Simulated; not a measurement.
# Ca2Cd2Zr2, r2SCAN: a self-consistent calculation at fixed positions

Program: an electronic-structure code (development build), plane waves with its own PAW datasets. The cell is a known structure type with other elements put in, at an estimated volume. It was generated, and needn't be a real material.

## Input

Lengths are in Å, energies in eV and positions fractional. Keys for the starting density, mixing and convergence are left out.

```yaml
crystal:
  lattice:
    - [4.723247, 0.0, 0.0]
    - [-2.361624, 4.090454, 0.0]
    - [0.0, 0.0, 7.739835]
  atoms:
    - { symbol: Ca, position: [0.0, 0.0, 0.247] }
    - { symbol: Ca, position: [0.0, 0.0, 0.747] }
    - { symbol: Cd, position: [0.3333, 0.6667, 0.0518] }
    - { symbol: Cd, position: [0.6666, 0.3333, 0.5518] }
    - { symbol: Zr, position: [0.3333, 0.6667, 0.467] }
    - { symbol: Zr, position: [0.6666, 0.3333, 0.967] }
kpoints:
  mp_grid: { grid: [5, 5, 3], shift: [0.0, 0.0, 0.5] }
magnetization:
  spin_polarized: false
scf:
  occupations: { method: fermi_dirac }
  lower_state_search: "off"
hamiltonian:
  pseudopotentials: { kind: paw }
  xc: r2scan
basis:
  ecutwfc: 500
```

## Result

- Free energy: -28567.9505 eV per cell, -4761.3251 eV per atom (its zero depends on the PAW datasets)
- Energy extrapolated to zero smearing: -28567.8973 eV per cell
- Valence electrons: 84
- k-points at the start of the run: 24
- Spin: not polarised

Electrons near each atom are the smooth valence density's integral over a sphere (radii in Å: Ca 1.40, Cd 1.40, Zr 1.40). The spheres may overlap, only waves up to 11 Å⁻¹ are summed, and the values aren't ionic charges.

| Atom | Electrons |
|---|---|
| Ca 1 | 8.51 |
| Ca 2 | 8.51 |
| Cd 3 | 19.07 |
| Cd 4 | 19.07 |
| Zr 5 | 9.96 |
| Zr 6 | 9.96 |

Long-wave Fourier components of the smooth valence density, as its integral over the cell times exp(-iG·r), in electrons:

| h k l | d, Å | Re | Im |
|---|---|---|---|
| 0 1 0 | 4.090 | -9.87 | 0.00 |
| 1 0 0 | 4.090 | -9.88 | -0.01 |
| 1 -1 0 | 4.090 | -9.88 | -0.01 |
| 0 0 2 | 3.870 | 25.3 | -13.4 |
| 0 1 1 | 3.616 | 10.8 | 12.8 |
| 0 1 -1 | 3.616 | -10.8 | 12.8 |
| 1 0 1 | 3.616 | -10.8 | -12.8 |
| 1 0 -1 | 3.616 | 10.8 | -12.8 |
| 1 -1 1 | 3.616 | 10.8 | 12.8 |
| 1 -1 -1 | 3.616 | -10.8 | 12.8 |
| 0 1 2 | 2.811 | -25.6 | 5.15 |
| 0 1 -2 | 2.811 | -25.6 | -5.15 |
| 1 0 2 | 2.811 | -25.6 | 5.15 |
| 1 0 -2 | 2.811 | -25.6 | -5.16 |

This state isn't known to be the ground state.
